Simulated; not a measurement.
# Zr2N2Cl2, PBE: a self-consistent calculation at fixed positions

Program: an electronic-structure code (development build), plane waves with its own PAW datasets. The cell is a known structure type with other elements put in, at an estimated volume. It was generated, and needn't be a real material.

## Input

Lengths are in Å, energies in eV and positions fractional. Keys for the starting density, mixing and convergence are left out.

```yaml
crystal:
  lattice:
    - [4.01569, 0.0, 0.0]
    - [0.0, 3.493728, 0.0]
    - [0.0, 0.0, 8.488949]
  atoms:
    - { symbol: Zr, position: [0.0, 0.5, 0.095] }
    - { symbol: Zr, position: [0.5, 0.0, 0.905] }
    - { symbol: "N", position: [0.0, 0.0, 0.965] }
    - { symbol: "N", position: [0.5, 0.5, 0.035] }
    - { symbol: Cl, position: [0.0, 0.0, 0.35] }
    - { symbol: Cl, position: [0.5, 0.5, 0.65] }
kpoints:
  mp_grid: { grid: [5, 5, 2], shift: [0.0, 0.5, 0.5] }
magnetization:
  spin_polarized: false
scf:
  occupations: { method: fermi_dirac, width: 0.0372 }
  lower_state_search: "off"
hamiltonian:
  pseudopotentials: { kind: paw }
  xc: pbe
basis:
  ecutwfc: 420
```

## Result

- Free energy: -11304.6319 eV per cell, -1884.1053 eV per atom (its zero depends on the PAW datasets)
- Energy extrapolated to zero smearing: -11304.6319 eV per cell
- Valence electrons: 48
- k-points at the start of the run: 9
- Spin: not polarised

Electrons near each atom are the smooth valence density's integral over a sphere (radii in Å: Zr 1.40, N 1.02, Cl 1.28). The spheres may overlap, only waves up to 11 Å⁻¹ are summed, and the values aren't ionic charges.

| Atom | Electrons |
|---|---|
| Zr 1 | 10.52 |
| Zr 2 | 10.52 |
| N 3 | 5.18 |
| N 4 | 5.18 |
| Cl 5 | 6.17 |
| Cl 6 | 6.17 |

Long-wave Fourier components of the smooth valence density, as its integral over the cell times exp(-iG·r), in electrons:

| h k l | d, Å | Re | Im |
|---|---|---|---|
| 0 0 1 | 8.489 | 19.4 | 0.00 |
| 0 0 2 | 4.245 | 10.6 | 0.00 |
| 1 0 1 | 3.630 | 0.00 | -13.3 |
| 1 0 -1 | 3.630 | 0.00 | 13.3 |
| 0 1 1 | 3.231 | 0.00 | 2.34 |
| 0 1 -1 | 3.231 | 0.00 | -2.34 |
| 1 0 2 | 2.917 | 0.00 | -1.39 |
| 1 0 -2 | 2.917 | 0.00 | 1.39 |
| 0 0 3 | 2.830 | 9.35 | 0.00 |
| 0 1 2 | 2.697 | 0.00 | 18.0 |
| 0 1 -2 | 2.697 | 0.00 | -18.0 |
| 1 1 0 | 2.636 | 1.93 | 0.00 |
| 1 -1 0 | 2.636 | 1.93 | 0.00 |
| 1 1 1 | 2.517 | -4.92 | 0.00 |

This state isn't known to be the ground state.
